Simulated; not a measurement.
# MoCu, PBEsol: a self-consistent calculation at fixed positions

Program: an electronic-structure code (development build), plane waves with its own PAW datasets. The cell is a known structure type with other elements put in, then strained and with its atoms displaced. It was generated, and needn't be a real material.

## Input

Lengths are in Å, energies in eV and positions fractional. Keys for the starting density, mixing and convergence are left out.

```yaml
crystal:
  lattice:
    - [3.152123, -0.020174, 0.047453]
    - [-0.020174, 3.225653, 0.019487]
    - [0.043161, 0.017725, 2.935615]
  atoms:
    - { symbol: Mo, position: [0.499295, 0.53019, 0.493289] }
    - { symbol: Cu, position: [0.982405, 0.981901, 0.038558] }
kpoints:
  mp_grid: { grid: [6, 6, 6], shift: [0.5, 0.0, 0.5] }
magnetization:
  spin_polarized: false
scf:
  occupations: { method: fermi_dirac }
  lower_state_search: "off"
hamiltonian:
  pseudopotentials: { kind: paw }
  xc: pbesol
basis:
  ecutwfc: 420
```

## Result

- Free energy: -11485.0368 eV per cell, -5742.5184 eV per atom (its zero depends on the PAW datasets)
- Energy extrapolated to zero smearing: -11485.0040 eV per cell
- Valence electrons: 33
- k-points at the start of the run: 108
- Spin: not polarised

Electrons near each atom are the smooth valence density's integral over a sphere (radii in Å: Mo 1.40, Cu 1.40). The spheres may overlap, only waves up to 11 Å⁻¹ are summed, and the values aren't ionic charges.

| Atom | Electrons |
|---|---|
| Mo 1 | 12.51 |
| Cu 2 | 18.90 |

Long-wave Fourier components of the smooth valence density, as its integral over the cell times exp(-iG·r), in electrons:

| h k l | d, Å | Re | Im |
|---|---|---|---|
| 0 1 0 | 3.225 | 6.82 | 3.28 |
| 1 0 0 | 3.151 | 6.71 | 1.61 |
| 0 0 1 | 2.934 | 6.50 | -3.79 |
| 1 -1 0 | 2.269 | 17.6 | 0.98 |
| 1 1 0 | 2.239 | 17.1 | 1.78 |
| 0 1 1 | 2.184 | 16.9 | -2.28 |
| 1 0 1 | 2.180 | 16.9 | -1.35 |
| 0 1 -1 | 2.157 | 16.0 | 3.05 |
| 1 0 -1 | 2.116 | 15.8 | 3.90 |
| 1 1 1 | 1.806 | 6.85 | 0.32 |
| 1 -1 1 | 1.806 | 6.59 | -3.34 |
| 1 -1 -1 | 1.784 | 6.53 | 1.90 |
| 1 1 -1 | 1.755 | 5.75 | 5.27 |
| 0 2 0 | 1.613 | 11.6 | 1.07 |

This state isn't known to be the ground state.
